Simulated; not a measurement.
# Cu2O4H4, PBE +U: a self-consistent calculation at fixed positions

Program: an electronic-structure code (development build), plane waves with its own PAW datasets. The cell is a known structure type with other elements put in, at an estimated volume. It was generated, and needn't be a real material.

## Input

Lengths are in Å, energies in eV and positions fractional. Keys for the starting density, mixing and convergence are left out.

```yaml
crystal:
  lattice:
    - [3.259649, 0.0, 4.760561]
    - [-1.629825, 2.822942, 0.0]
    - [3.259649, 0.0, -4.760561]
  atoms:
    - { symbol: Cu, position: [0.0, 0.0, 0.0], spin: 1.0 }
    - { symbol: Cu, position: [0.5, 0.0, 0.5], spin: 1.0 }
    - { symbol: O, position: [0.27895, 0.6667, 0.05435] }
    - { symbol: O, position: [0.77895, 0.6667, 0.55435] }
    - { symbol: O, position: [0.22105, 0.3333, 0.44565] }
    - { symbol: O, position: [0.72105, 0.3333, 0.94565] }
    - { symbol: H, position: [0.38115, 0.6667, 0.95215] }
    - { symbol: H, position: [0.88115, 0.6667, 0.45215] }
    - { symbol: H, position: [0.11885, 0.3333, 0.54785] }
    - { symbol: H, position: [0.61885, 0.3333, 0.04785] }
kpoints:
  mp_grid: { grid: [4, 6, 4], shift: [0.0, 0.0, 0.0] }
magnetization:
  spin_polarized: true
  magnetic_field: 24.72
scf:
  occupations: { method: methfessel_paxton, width: 0.2265 }
  lower_state_search: "off"
hamiltonian:
  pseudopotentials: { kind: paw }
  xc: pbe
  hubbard:
    projectors: all-electron-ortho-atomic
    sites: [{ l: d, u_eff: 3.38, site: 0 }, { l: d, u_eff: 3.38, site: 1 }]
basis:
  ecutwfc: 420
```

## Result

- Free energy: -15579.1130 eV per cell, -1557.9113 eV per atom (its zero depends on the PAW datasets)
- Energy extrapolated to zero smearing: -15579.1164 eV per cell
- Valence electrons: 66
- k-points at the start of the run: 52 (the crystal's symmetry wasn't imposed)
- Spin: collinear
- Total spin moment of the cell: about 2.0 μB

Electrons near each atom are the smooth valence density's integral over a sphere (radii in Å: Cu 1.40, O 0.95, H 0.66). The spheres may overlap, only waves up to 11 Å⁻¹ are summed, and the values aren't ionic charges. The spin moments are the program's own, from other spheres that don't overlap.

| Atom | Electrons | Spin moment, μB |
|---|---|---|
| Cu 1 | 18.32 | 0.68 |
| Cu 2 | 18.32 | 0.67 |
| O 3 | 5.80 | 0.06 |
| O 4 | 5.80 | 0.06 |
| O 5 | 5.80 | 0.06 |
| O 6 | 5.80 | 0.06 |
| H 7 | 1.04 | 0.00 |
| H 8 | 1.04 | 0.00 |
| H 9 | 1.04 | 0.00 |
| H 10 | 1.04 | 0.00 |

Long-wave Fourier components of the smooth valence density, as its integral over the cell times exp(-iG·r), in electrons:

| h k l | d, Å | Re | Im |
|---|---|---|---|
| 1 0 -1 | 4.761 | 34.3 | 0.00 |
| 0 1 0 | 2.823 | 18.6 | 0.00 |
| 1 -1 1 | 2.823 | 18.5 | 0.00 |
| 1 0 1 | 2.823 | 18.6 | 0.00 |
| 1 1 -1 | 2.428 | 39.1 | 0.00 |
| 1 -1 -1 | 2.428 | 11.9 | 0.00 |
| 0 1 -2 | 2.428 | 11.9 | 0.00 |
| 2 -1 0 | 2.428 | 39.1 | 0.00 |
| 0 0 2 | 2.428 | 39.1 | 0.00 |
| 2 0 0 | 2.428 | 11.9 | 0.00 |
| 2 0 -2 | 2.380 | 12.2 | 0.00 |
| 1 1 -2 | 2.274 | 0.12 | 0.00 |
| 2 -1 -1 | 2.274 | -0.12 | 0.00 |
| 0 1 1 | 2.082 | 0.04 | 0.00 |

This state isn't known to be the ground state.
